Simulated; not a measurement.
# HfSi2, a composed functional: a self-consistent calculation at fixed positions

Program: an electronic-structure code (development build), plane waves with its own PAW datasets. The cell is a known structure type with other elements put in, at an estimated volume. It was generated, and needn't be a real material.

## Input

Lengths are in Å, energies in eV and positions fractional. Keys for the starting density, mixing and convergence are left out.

```yaml
crystal:
  lattice:
    - [1.732144, 3.000161, 0.0]
    - [-1.732144, 3.000161, 0.0]
    - [0.0, 0.0, 4.293773]
  atoms:
    - { symbol: Hf, position: [0.0, 0.0, 0.0] }
    - { symbol: Si, position: [0.3333, 0.3334, 0.5] }
    - { symbol: Si, position: [0.6666, 0.6667, 0.5] }
kpoints:
  mp_grid: { grid: [6, 6, 4], shift: [0.0, 0.0, 0.5] }
magnetization:
  spin_polarized: false
scf:
  occupations: { method: fermi_dirac }
  lower_state_search: "off"
hamiltonian:
  pseudopotentials: { kind: paw }
  xc: { exchange: r2scan, correlation: pbe }
basis:
  ecutwfc: 500
```

## Result

- Free energy: -17006.8501 eV per cell, -5668.9500 eV per atom (its zero depends on the PAW datasets)
- Energy extrapolated to zero smearing: -17006.8205 eV per cell
- Valence electrons: 34
- k-points at the start of the run: 26
- Spin: not polarised

Electrons near each atom are the smooth valence density's integral over a sphere (radii in Å: Hf 1.40, Si 1.40). The spheres may overlap, only waves up to 11 Å⁻¹ are summed, and the values aren't ionic charges.

| Atom | Electrons |
|---|---|
| Hf 1 | 23.97 |
| Si 2 | 4.68 |
| Si 3 | 4.68 |

Long-wave Fourier components of the smooth valence density, as its integral over the cell times exp(-iG·r), in electrons:

| h k l | d, Å | Re | Im |
|---|---|---|---|
| 0 0 1 | 4.294 | 16.5 | 0.00 |
| 0 1 0 | 3.000 | 16.2 | 0.00 |
| 1 0 0 | 3.000 | 16.2 | 0.00 |
| 1 1 0 | 3.000 | 16.2 | 0.00 |
| 0 1 1 | 2.459 | 15.5 | 0.00 |
| 0 1 -1 | 2.459 | 15.5 | 0.00 |
| 1 0 1 | 2.459 | 15.5 | 0.00 |
| 1 0 -1 | 2.459 | 15.5 | 0.00 |
| 1 1 1 | 2.459 | 15.5 | 0.00 |
| 1 1 -1 | 2.459 | 15.5 | 0.00 |
| 0 0 2 | 2.147 | 13.5 | 0.00 |
| 0 1 2 | 1.746 | 10.3 | 0.00 |
| 0 1 -2 | 1.746 | 10.3 | 0.00 |
| 1 0 2 | 1.746 | 10.3 | 0.00 |

This state isn't known to be the ground state.
